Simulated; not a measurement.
# Rh2Zr4, PBEsol: a self-consistent calculation at fixed positions

Program: an electronic-structure code (development build), plane waves with its own PAW datasets. The cell matches entry 1524522 of the Crystallography Open Database, at 0.970 times its volume per atom.

## Input

Lengths are in Å, energies in eV and positions fractional. Keys for the starting density, mixing and convergence are left out.

```yaml
crystal:
  lattice:
    - [-3.21561492, 3.21561492, 2.7745569]
    - [3.21561492, -3.21561492, 2.7745569]
    - [3.21561492, 3.21561492, -2.7745569]
  atoms:
    - { symbol: Rh, position: [0.25, 0.25, 0.0] }
    - { symbol: Rh, position: [0.75, 0.75, 0.0] }
    - { symbol: Zr, position: [0.6667, 0.1667, 0.8334] }
    - { symbol: Zr, position: [0.1667, 0.3333, 0.5] }
    - { symbol: Zr, position: [0.3333, 0.8333, 0.1666] }
    - { symbol: Zr, position: [0.8333, 0.6667, 0.5] }
kpoints:
  mp_grid: { grid: [4, 4, 4], shift: [0.0, 0.0, 0.0] }
magnetization:
  spin_polarized: false
scf:
  occupations: { method: cold, width: 0.012 }
  lower_state_search: "off"
hamiltonian:
  pseudopotentials: { kind: paw }
  xc: pbesol
basis:
  ecutwfc: 420
```

## Result

- Free energy: -29195.4425 eV per cell, -4865.9071 eV per atom (its zero depends on the PAW datasets)
- Energy extrapolated to zero smearing: -29195.4424 eV per cell
- Valence electrons: 82
- k-points at the start of the run: 13
- Spin: not polarised

Electrons near each atom are the smooth valence density's integral over a sphere (radii in Å: Rh 1.40, Zr 1.40). The spheres may overlap, only waves up to 11 Å⁻¹ are summed, and the values aren't ionic charges.

| Atom | Electrons |
|---|---|
| Rh 1 | 16.58 |
| Rh 2 | 16.58 |
| Zr 3 | 10.13 |
| Zr 4 | 10.13 |
| Zr 5 | 10.13 |
| Zr 6 | 10.13 |

Long-wave Fourier components of the smooth valence density, as its integral over the cell times exp(-iG·r), in electrons:

| h k l | d, Å | Re | Im |
|---|---|---|---|
| 0 0 1 | 4.548 | 19.0 | 0.00 |
| 1 -1 0 | 4.548 | 19.0 | 0.00 |
| 1 -1 -1 | 3.216 | 9.87 | 0.00 |
| 1 -1 1 | 3.216 | 9.87 | 0.00 |
| 1 1 -1 | 2.775 | 1.41 | 0.00 |
| 0 1 1 | 2.554 | 14.3 | 0.00 |
| 1 -2 0 | 2.554 | -14.3 | 0.00 |
| 1 -2 1 | 2.554 | 14.3 | 0.00 |
| 2 -1 0 | 2.554 | 14.3 | 0.00 |
| 2 -1 -1 | 2.554 | -14.3 | 0.00 |
| 0 1 -2 | 2.554 | -14.3 | 0.00 |
| 1 0 1 | 2.554 | -14.3 | 0.00 |
| 1 0 -2 | 2.554 | 14.3 | 0.00 |
| 0 2 -1 | 2.369 | -21.0 | 0.00 |

This state isn't known to be the ground state.
